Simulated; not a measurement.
# Al2Na2F8S, a composed functional: a self-consistent calculation at fixed positions

Program: an electronic-structure code (development build), plane waves with its own PAW datasets. The cell is a crystal's, with a point defect. It was generated, and needn't be a real material.

## Input

Lengths are in Å, energies in eV and positions fractional. Keys for the starting density, mixing and convergence are left out.

```yaml
crystal:
  lattice:
    - [3.81183, 0.005478, -0.012688]
    - [1.894581, -7.830318, 0.001492]
    - [0.018481, 0.005517, -5.512562]
  atoms:
    - { symbol: Al, position: [0.585048, 0.827356, 0.757539] }
    - { symbol: Al, position: [0.39176, 0.174158, 0.233747] }
    - { symbol: Na, position: [0.181305, 0.620545, 0.240161] }
    - { symbol: Na, position: [0.778834, 0.377712, 0.76086] }
    - { symbol: F, position: [0.668505, 0.655404, 0.988973] }
    - { symbol: F, position: [0.330625, 0.34063, 0.4723] }
    - { symbol: F, position: [0.333372, 0.344978, 0.009628] }
    - { symbol: F, position: [0.697289, 0.651048, 0.517641] }
    - { symbol: F, position: [0.045334, 0.838257, 0.760796] }
    - { symbol: F, position: [0.893999, 0.154514, 0.241076] }
    - { symbol: F, position: [0.519597, 0.006443, 0.994108] }
    - { symbol: F, position: [0.524292, 0.998031, 0.50991] }
    - { symbol: S, position: [0.013898, 0.048405, 0.998496] }
kpoints:
  mp_grid: { grid: [5, 3, 3], shift: [0.5, 0.0, 0.0] }
magnetization:
  spin_polarized: false
scf:
  occupations: { method: fermi_dirac }
  lower_state_search: "off"
hamiltonian:
  pseudopotentials: { kind: paw }
  xc: { exchange: rpbe, correlation: lda }
basis:
  ecutwfc: 420
```

## Result

- Free energy: -11593.6271 eV per cell, -891.8175 eV per atom (its zero depends on the PAW datasets)
- Energy extrapolated to zero smearing: -11593.6085 eV per cell
- Valence electrons: 86
- k-points at the start of the run: 23
- Spin: not polarised

Electrons near each atom are the smooth valence density's integral over a sphere (radii in Å: Al 1.40, Na 1.40, F 0.96, S 1.32). The spheres may overlap, only waves up to 11 Å⁻¹ are summed, and the values aren't ionic charges.

| Atom | Electrons |
|---|---|
| Al 1 | 3.46 |
| Al 2 | 3.64 |
| Na 3 | 8.24 |
| Na 4 | 8.27 |
| F 5 | 6.78 |
| F 6 | 6.77 |
| F 7 | 6.79 |
| F 8 | 6.76 |
| F 9 | 6.84 |
| F 10 | 6.99 |
| F 11 | 6.94 |
| F 12 | 6.78 |
| S 13 | 6.64 |

Long-wave Fourier components of the smooth valence density, as its integral over the cell times exp(-iG·r), in electrons:

| h k l | d, Å | Re | Im |
|---|---|---|---|
| 0 1 0 | 7.833 | 0.55 | -1.87 |
| 0 0 1 | 5.513 | 6.84 | 0.43 |
| 0 1 -1 | 4.512 | 7.79 | -2.18 |
| 0 1 1 | 4.504 | -0.45 | -0.85 |
| 0 2 0 | 3.917 | 0.78 | -2.85 |
| 1 0 0 | 3.706 | -5.74 | 4.13 |
| 1 1 0 | 3.701 | -5.36 | 3.84 |
| 0 2 -1 | 3.196 | 24.1 | -1.94 |
| 0 2 1 | 3.190 | -20.2 | -1.90 |
| 1 0 1 | 3.086 | -7.97 | -1.60 |
| 1 -1 0 | 3.083 | 3.70 | -0.76 |
| 1 1 1 | 3.081 | 13.3 | -1.02 |
| 1 2 0 | 3.075 | 1.57 | -1.89 |
| 1 0 -1 | 3.066 | 13.3 | -0.07 |

This state isn't known to be the ground state.
